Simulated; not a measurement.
# Sn2K3NaO8, PBE: a self-consistent calculation at fixed positions

Program: an electronic-structure code (development build), plane waves with its own PAW datasets. The cell is a known structure type with other elements put in, then strained and with its atoms displaced. It was generated, and needn't be a real material.

## Input

Lengths are in Å, energies in eV and positions fractional. Keys for the starting density, mixing and convergence are left out.

```yaml
crystal:
  lattice:
    - [2.982526, 5.170152, 0.008069]
    - [-3.015385, 5.189124, 0.027654]
    - [-0.025149, 0.026484, 7.749216]
  atoms:
    - { symbol: Sn, position: [0.368605, 0.301864, 0.289742] }
    - { symbol: Sn, position: [0.670154, 0.6675, 0.721244] }
    - { symbol: K, position: [0.295171, 0.383839, 0.830088] }
    - { symbol: K, position: [0.663127, 0.666297, 0.168313] }
    - { symbol: K, position: [0.976758, 0.992004, 0.479604] }
    - { symbol: Na, position: [0.983776, 0.981542, 0.999127] }
    - { symbol: O, position: [0.332916, 0.324679, 0.48927] }
    - { symbol: O, position: [0.683809, 0.667211, 0.504881] }
    - { symbol: O, position: [0.185352, 0.17344, 0.210812] }
    - { symbol: O, position: [0.665109, 0.160547, 0.195544] }
    - { symbol: O, position: [0.181485, 0.630832, 0.222139] }
    - { symbol: O, position: [0.367328, 0.825203, 0.773395] }
    - { symbol: O, position: [0.837966, 0.802674, 0.784517] }
    - { symbol: O, position: [0.847895, 0.374845, 0.800109] }
kpoints:
  mp_grid: { grid: [4, 4, 3], shift: [0.0, 0.5, 0.5] }
magnetization:
  spin_polarized: false
scf:
  occupations: { method: fermi_dirac }
  lower_state_search: "off"
hamiltonian:
  pseudopotentials: { kind: paw }
  xc: pbe
basis:
  ecutwfc: 420
```

## Result

- Free energy: -22666.6684 eV per cell, -1619.0477 eV per atom (its zero depends on the PAW datasets)
- Energy extrapolated to zero smearing: -22666.3709 eV per cell
- Valence electrons: 112
- k-points at the start of the run: 24
- Spin: not polarised

Electrons near each atom are the smooth valence density's integral over a sphere (radii in Å: Sn 1.40, K 1.40, Na 1.40, O 0.95). The spheres may overlap, only waves up to 11 Å⁻¹ are summed, and the values aren't ionic charges.

| Atom | Electrons |
|---|---|
| Sn 1 | 15.55 |
| Sn 2 | 16.12 |
| K 3 | 7.85 |
| K 4 | 7.84 |
| K 5 | 7.82 |
| Na 6 | 8.32 |
| O 7 | 5.96 |
| O 8 | 5.76 |
| O 9 | 5.70 |
| O 10 | 5.79 |
| O 11 | 5.66 |
| O 12 | 5.86 |
| O 13 | 5.85 |
| O 14 | 5.83 |

Long-wave Fourier components of the smooth valence density, as its integral over the cell times exp(-iG·r), in electrons:

| h k l | d, Å | Re | Im |
|---|---|---|---|
| 0 0 1 | 7.749 | -0.47 | -0.86 |
| 0 1 0 | 5.205 | -6.06 | 2.37 |
| 1 1 0 | 5.179 | -8.72 | 3.10 |
| 1 0 0 | 5.176 | -4.45 | 2.68 |
| 0 1 1 | 4.339 | -16.5 | -4.19 |
| 1 1 1 | 4.320 | 25.5 | -3.03 |
| 1 0 -1 | 4.309 | 22.9 | -2.18 |
| 0 1 -1 | 4.303 | 25.1 | 5.61 |
| 1 0 1 | 4.300 | -8.89 | 3.86 |
| 1 1 -1 | 4.293 | -12.3 | 2.13 |
| 0 0 2 | 3.874 | -27.6 | 2.36 |
| 0 1 2 | 3.122 | 24.8 | -3.04 |
| 1 1 2 | 3.113 | 5.96 | 3.37 |
| 1 0 -2 | 3.105 | 5.12 | -0.87 |

This state isn't known to be the ground state.
